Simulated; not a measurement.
# SeLi2, a composed functional: a self-consistent calculation at fixed positions

Program: an electronic-structure code (development build), plane waves with its own PAW datasets. The cell matches entry 1011373 of the Crystallography Open Database, at 0.997 times its volume per atom.

## Input

Lengths are in Å, energies in eV and positions fractional. Keys for the starting density, mixing and convergence are left out.

```yaml
crystal:
  lattice:
    - [0.0, 2.999477, 2.999477]
    - [2.999477, 0.0, 2.999477]
    - [2.999477, 2.999477, 0.0]
  atoms:
    - { symbol: Se, position: [0.0, 0.0, 0.0] }
    - { symbol: Li, position: [0.25, 0.25, 0.25] }
    - { symbol: Li, position: [0.75, 0.75, 0.75] }
kpoints:
  mp_grid: { grid: [5, 5, 5], shift: [0.0, 0.0, 0.0] }
magnetization:
  spin_polarized: false
scf:
  occupations: { method: fermi_dirac }
  lower_state_search: "off"
hamiltonian:
  pseudopotentials: { kind: paw }
  xc: { exchange: { b88: 0.65, pbe: 0.35 }, correlation: pbe }
basis:
  ecutwfc: 420
```

## Result

- Free energy: -5889.9826 eV per cell, -1963.3275 eV per atom (its zero depends on the PAW datasets)
- Energy extrapolated to zero smearing: -5889.9826 eV per cell
- Valence electrons: 22
- k-points at the start of the run: 10
- Spin: not polarised

Electrons near each atom are the smooth valence density's integral over a sphere (radii in Å: Se 1.40, Li 1.40). The spheres may overlap, only waves up to 11 Å⁻¹ are summed, and the values aren't ionic charges.

| Atom | Electrons |
|---|---|
| Se 1 | 15.19 |
| Li 2 | 2.79 |
| Li 3 | 2.79 |

Long-wave Fourier components of the smooth valence density, as its integral over the cell times exp(-iG·r), in electrons:

| h k l | d, Å | Re | Im |
|---|---|---|---|
| 0 0 1 | 3.463 | 12.0 | 0.00 |
| 0 1 0 | 3.463 | 12.0 | 0.00 |
| 1 0 0 | 3.463 | 12.0 | 0.00 |
| 1 1 1 | 3.463 | 12.0 | 0.00 |
| 0 1 1 | 2.999 | 7.26 | 0.00 |
| 1 0 1 | 2.999 | 7.26 | 0.00 |
| 1 1 0 | 2.999 | 7.26 | 0.00 |
| 1 2 1 | 2.121 | 11.3 | 0.00 |
| 2 1 1 | 2.121 | 11.3 | 0.00 |
| 0 1 -1 | 2.121 | 11.3 | 0.00 |
| 1 0 -1 | 2.121 | 11.3 | 0.00 |
| 1 1 2 | 2.121 | 11.3 | 0.00 |
| 1 -1 0 | 2.121 | 11.3 | 0.00 |
| 0 1 2 | 1.809 | 6.92 | 0.00 |

This state isn't known to be the ground state.
